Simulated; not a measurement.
# Co2K2S4, r2SCAN: a self-consistent calculation at fixed positions

Program: an electronic-structure code (development build), plane waves with its own PAW datasets. The cell is a known structure type with other elements put in, at an estimated volume. It was generated, and needn't be a real material.

## Input

Lengths are in Å, energies in eV and positions fractional. Keys for the starting density, mixing and convergence are left out.

```yaml
crystal:
  lattice:
    - [3.48149539, 5.54869574, 0.0]
    - [3.48149539, -5.54869574, 0.0]
    - [2.11148678, 0.0, -4.90281553]
  atoms:
    - { symbol: Co, position: [0.999, 0.001, 0.75] }
    - { symbol: Co, position: [0.001, 0.999, 0.25] }
    - { symbol: K, position: [0.35, 0.65, 0.75] }
    - { symbol: K, position: [0.65, 0.35, 0.25] }
    - { symbol: S, position: [0.313, 0.083, 0.878] }
    - { symbol: S, position: [0.917, 0.687, 0.622] }
    - { symbol: S, position: [0.687, 0.917, 0.122] }
    - { symbol: S, position: [0.083, 0.313, 0.378] }
kpoints:
  mp_grid: { grid: [3, 3, 4], shift: [0.0, 0.0, 0.5] }
magnetization:
  spin_polarized: false
scf:
  occupations: { method: fermi_dirac }
  lower_state_search: "off"
hamiltonian:
  pseudopotentials: { kind: paw }
  xc: r2scan
basis:
  ecutwfc: 500
```

## Result

- Free energy: -16976.6654 eV per cell, -2122.0832 eV per atom (its zero depends on the PAW datasets)
- Energy extrapolated to zero smearing: -16976.5578 eV per cell
- Valence electrons: 76
- k-points at the start of the run: 12
- Spin: not polarised

Electrons near each atom are the smooth valence density's integral over a sphere (radii in Å: Co 1.39, K 1.40, S 1.32). The spheres may overlap, only waves up to 11 Å⁻¹ are summed, and the values aren't ionic charges.

| Atom | Electrons |
|---|---|
| Co 1 | 16.92 |
| Co 2 | 16.92 |
| K 3 | 7.84 |
| K 4 | 7.84 |
| S 5 | 5.32 |
| S 6 | 5.32 |
| S 7 | 5.32 |
| S 8 | 5.32 |

Long-wave Fourier components of the smooth valence density, as its integral over the cell times exp(-iG·r), in electrons:

| h k l | d, Å | Re | Im |
|---|---|---|---|
| 1 -1 0 | 5.549 | 28.6 | 0.00 |
| 0 1 0 | 5.541 | 26.7 | 0.00 |
| 1 0 0 | 5.541 | 26.7 | 0.00 |
| 0 1 1 | 4.520 | -5.39 | 0.00 |
| 1 0 1 | 4.520 | 5.39 | 0.00 |
| 1 -1 -1 | 3.674 | 1.90 | 0.00 |
| 1 -1 1 | 3.674 | -1.90 | 0.00 |
| 2 -1 0 | 3.202 | 33.7 | 0.00 |
| 1 -2 0 | 3.202 | 33.7 | 0.00 |
| 1 1 0 | 3.198 | 27.4 | 0.00 |
| 0 1 -1 | 3.172 | 15.3 | 0.00 |
| 1 0 -1 | 3.172 | -15.3 | 0.00 |
| 1 -2 -1 | 2.963 | 1.24 | 0.00 |
| 2 -1 1 | 2.963 | -1.24 | 0.00 |

This state isn't known to be the ground state.
